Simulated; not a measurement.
# B3LiCa4N6, r2SCAN: a self-consistent calculation at fixed positions

Program: an electronic-structure code (development build), plane waves with its own PAW datasets. The cell is a slab in vacuum. It was generated, and needn't be a real material.

## Input

Lengths are in Å, energies in eV and positions fractional. Keys for the starting density, mixing and convergence are left out.

```yaml
crystal:
  lattice:
    - [6.276529, 0.0, 0.0]
    - [-2.017392, -5.699121, 0.0]
    - [0.0, 0.0, 12.76761]
  atoms:
    - { symbol: B, position: [0.027267, 0.902445, 0.329606] }
    - { symbol: B, position: [0.299927, 0.650803, 0.132529] }
    - { symbol: B, position: [0.802857, 0.153696, 0.141223] }
    - { symbol: Li, position: [0.509586, 0.386321, 0.328693] }
    - { symbol: Ca, position: [0.307473, 0.149469, 0.137261] }
    - { symbol: Ca, position: [0.79471, 0.660794, 0.132734] }
    - { symbol: Ca, position: [0.018419, 0.400718, 0.327216] }
    - { symbol: Ca, position: [0.511367, 0.886425, 0.333837] }
    - { symbol: "N", position: [0.823291, 0.708729, 0.328348] }
    - { symbol: "N", position: [0.21152, 0.764011, 0.066623] }
    - { symbol: "N", position: [0.199104, 0.090614, 0.323005] }
    - { symbol: "N", position: [0.378055, 0.556671, 0.211386] }
    - { symbol: "N", position: [0.90894, 0.061735, 0.066598] }
    - { symbol: "N", position: [0.688461, 0.233127, 0.202378] }
kpoints:
  mp_grid: { grid: [3, 3, 1], shift: [0.5, 0.5, 0.0] }
magnetization:
  spin_polarized: false
scf:
  occupations: { method: fermi_dirac, width: 0.1369 }
  lower_state_search: "off"
hamiltonian:
  pseudopotentials: { kind: paw }
  xc: r2scan
basis:
  ecutwfc: 500
```

## Result

- Free energy: -10281.6425 eV per cell, -734.4030 eV per atom (its zero depends on the PAW datasets)
- Energy extrapolated to zero smearing: -10281.5821 eV per cell
- Valence electrons: 82
- k-points at the start of the run: 5
- Spin: not polarised

Electrons near each atom are the smooth valence density's integral over a sphere (radii in Å: B 1.15, Li 1.40, Ca 1.40, N 1.02). The spheres may overlap, only waves up to 11 Å⁻¹ are summed, and the values aren't ionic charges.

| Atom | Electrons |
|---|---|
| B 1 | 4.37 |
| B 2 | 4.55 |
| B 3 | 4.61 |
| Li 4 | 2.92 |
| Ca 5 | 8.53 |
| Ca 6 | 8.43 |
| Ca 7 | 8.44 |
| Ca 8 | 8.44 |
| N 9 | 4.99 |
| N 10 | 5.03 |
| N 11 | 5.18 |
| N 12 | 5.16 |
| N 13 | 4.94 |
| N 14 | 5.24 |

Long-wave Fourier components of the smooth valence density, as its integral over the cell times exp(-iG·r), in electrons:

| h k l | d, Å | Re | Im |
|---|---|---|---|
| 0 0 1 | 12.768 | 12.0 | -62.7 |
| 0 0 2 | 6.384 | -22.0 | -7.33 |
| 1 0 0 | 5.917 | 3.06 | -1.71 |
| 0 1 0 | 5.699 | 3.92 | 2.63 |
| 1 0 1 | 5.368 | 1.28 | -0.76 |
| 1 0 -1 | 5.368 | 2.40 | -1.33 |
| 0 1 1 | 5.204 | 2.71 | 0.24 |
| 0 1 -1 | 5.204 | 2.38 | 1.31 |
| 1 -1 0 | 5.028 | 1.92 | -2.12 |
| 1 -1 1 | 4.678 | 0.57 | -5.00 |
| 1 -1 -1 | 4.678 | 3.90 | -1.85 |
| 1 0 2 | 4.340 | 5.71 | 0.36 |
| 1 0 -2 | 4.340 | 5.60 | -2.71 |
| 0 0 3 | 4.256 | 8.35 | -9.49 |

This state isn't known to be the ground state.
